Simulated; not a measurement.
# Rh6As4Yb, PBE: a self-consistent calculation at fixed positions

Program: an electronic-structure code (development build), plane waves with its own PAW datasets. The cell is disordered. It was generated, and needn't be a real material.

## Input

Lengths are in Å, energies in eV and positions fractional. Keys for the starting density, mixing and convergence are left out.

```yaml
crystal:
  lattice:
    - [6.145367, -0.355964, -0.009331]
    - [-0.621216, 5.719604, -0.76985]
    - [0.297457, 0.032225, 5.527554]
  atoms:
    - { symbol: Rh, position: [0.487868, 0.292992, 0.833243] }
    - { symbol: Rh, position: [0.222606, 0.82902, 0.766701] }
    - { symbol: Rh, position: [0.014614, 0.178081, 0.06583] }
    - { symbol: As, position: [0.171847, 0.545353, 0.336689] }
    - { symbol: As, position: [0.905263, 0.786249, 0.4822] }
    - { symbol: As, position: [0.541901, 0.576741, 0.453394] }
    - { symbol: As, position: [0.36865, 0.078438, 0.189898] }
    - { symbol: Yb, position: [0.644819, 0.799171, 0.963] }
    - { symbol: Rh, position: [0.905231, 0.465076, 0.753896] }
    - { symbol: Rh, position: [0.146464, 0.179782, 0.546966] }
    - { symbol: Rh, position: [0.713071, 0.126295, 0.42782] }
kpoints:
  mp_grid: { grid: [3, 3, 4], shift: [0.0, 0.5, 0.5] }
magnetization:
  spin_polarized: false
scf:
  occupations: { method: fermi_dirac }
  lower_state_search: "off"
hamiltonian:
  pseudopotentials: { kind: paw }
  xc: pbe
basis:
  ecutwfc: 420
```

## Result

- Free energy: -71635.8843 eV per cell, -6512.3531 eV per atom (its zero depends on the PAW datasets)
- Energy extrapolated to zero smearing: -71635.6519 eV per cell
- Valence electrons: 186
- k-points at the start of the run: 18
- Spin: not polarised

Electrons near each atom are the smooth valence density's integral over a sphere (radii in Å: Rh 1.40, As 1.40, Yb 1.40). The spheres may overlap, only waves up to 11 Å⁻¹ are summed, and the values aren't ionic charges.

| Atom | Electrons |
|---|---|
| Rh 1 | 16.19 |
| Rh 2 | 16.24 |
| Rh 3 | 16.22 |
| As 4 | 14.29 |
| As 5 | 14.50 |
| As 6 | 14.15 |
| As 7 | 14.37 |
| Yb 8 | 22.17 |
| Rh 9 | 16.35 |
| Rh 10 | 16.50 |
| Rh 11 | 16.27 |

Long-wave Fourier components of the smooth valence density, as its integral over the cell times exp(-iG·r), in electrons:

| h k l | d, Å | Re | Im |
|---|---|---|---|
| 1 0 0 | 6.070 | 2.90 | 0.06 |
| 0 1 0 | 5.681 | 8.55 | -5.27 |
| 0 0 1 | 5.484 | -11.5 | 10.2 |
| 1 -1 0 | 4.520 | 10.3 | 2.75 |
| 0 1 -1 | 4.220 | 19.9 | 11.4 |
| 1 0 1 | 4.133 | -19.3 | 5.36 |
| 1 0 -1 | 4.008 | -10.6 | 0.80 |
| 1 1 0 | 3.854 | -15.2 | -9.22 |
| 1 -1 1 | 3.720 | 20.8 | 2.18 |
| 0 1 1 | 3.719 | 5.96 | -8.77 |
| 1 -1 -1 | 3.295 | -21.1 | 10.1 |
| 1 1 -1 | 3.256 | -27.7 | -23.6 |
| 1 1 1 | 3.060 | -5.41 | -13.8 |
| 2 0 0 | 3.035 | 4.60 | -19.3 |

This state isn't known to be the ground state.
